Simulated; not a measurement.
# ClHO6C2, PBEsol: a self-consistent calculation at fixed positions

Program: an electronic-structure code (development build), plane waves with its own PAW datasets. The cell is a known structure type with other elements put in, at an estimated volume. It was generated, and needn't be a real material.

## Input

Lengths are in Å, energies in eV and positions fractional. Keys for the starting density, mixing and convergence are left out.

```yaml
crystal:
  lattice:
    - [4.700646, 0.0, 0.0]
    - [-2.350323, 4.07088, 0.0]
    - [-2.350323, 1.35696, 5.229593]
  atoms:
    - { symbol: Cl, position: [0.5, 0.5, 0.5] }
    - { symbol: H, position: [0.0, 0.0, 0.0] }
    - { symbol: O, position: [0.11133, 0.44962, 0.77304] }
    - { symbol: O, position: [0.55038, 0.88867, 0.77304] }
    - { symbol: O, position: [0.11133, 0.88867, 0.77304] }
    - { symbol: O, position: [0.44962, 0.11133, 0.22696] }
    - { symbol: O, position: [0.88867, 0.55038, 0.22696] }
    - { symbol: O, position: [0.88867, 0.11133, 0.22696] }
    - { symbol: C, position: [0.26074, 0.73926, 0.78222] }
    - { symbol: C, position: [0.73926, 0.26074, 0.21778] }
kpoints:
  mp_grid: { grid: [5, 5, 4], shift: [0.5, 0.5, 0.5] }
magnetization:
  spin_polarized: false
scf:
  occupations: { method: fermi_dirac }
  lower_state_search: "off"
hamiltonian:
  pseudopotentials: { kind: paw }
  xc: pbesol
basis:
  ecutwfc: 420
```

## Result

- Free energy: -4919.7531 eV per cell, -491.9753 eV per atom (its zero depends on the PAW datasets)
- Energy extrapolated to zero smearing: -4919.6106 eV per cell
- Valence electrons: 52
- k-points at the start of the run: 30
- Spin: not polarised

Electrons near each atom are the smooth valence density's integral over a sphere (radii in Å: Cl 1.28, H 0.66, O 0.95, C 1.06). The spheres may overlap, only waves up to 11 Å⁻¹ are summed, and the values aren't ionic charges.

| Atom | Electrons |
|---|---|
| Cl 1 | 5.82 |
| H 2 | 0.25 |
| O 3 | 5.94 |
| O 4 | 5.94 |
| O 5 | 5.94 |
| O 6 | 5.94 |
| O 7 | 5.94 |
| O 8 | 5.94 |
| C 9 | 7.22 |
| C 10 | 7.22 |

Long-wave Fourier components of the smooth valence density, as its integral over the cell times exp(-iG·r), in electrons:

| h k l | d, Å | Re | Im |
|---|---|---|---|
| 0 0 1 | 5.230 | 1.11 | 0.00 |
| 0 1 0 | 3.940 | 1.49 | 0.00 |
| 1 0 0 | 3.940 | 1.49 | 0.00 |
| 1 -1 -1 | 3.940 | 1.49 | 0.00 |
| 0 1 1 | 3.613 | -8.61 | 0.00 |
| 1 0 -1 | 3.613 | -8.61 | 0.00 |
| 1 -1 0 | 3.613 | -8.61 | 0.00 |
| 0 1 -1 | 2.825 | 15.9 | 0.00 |
| 1 0 1 | 2.825 | 15.9 | 0.00 |
| 1 -1 -2 | 2.825 | 15.9 | 0.00 |
| 0 0 2 | 2.615 | -23.1 | 0.00 |
| 0 1 2 | 2.485 | -9.60 | 0.00 |
| 1 0 -2 | 2.485 | -9.60 | 0.00 |
| 1 -1 1 | 2.485 | -9.60 | 0.00 |

This state isn't known to be the ground state.
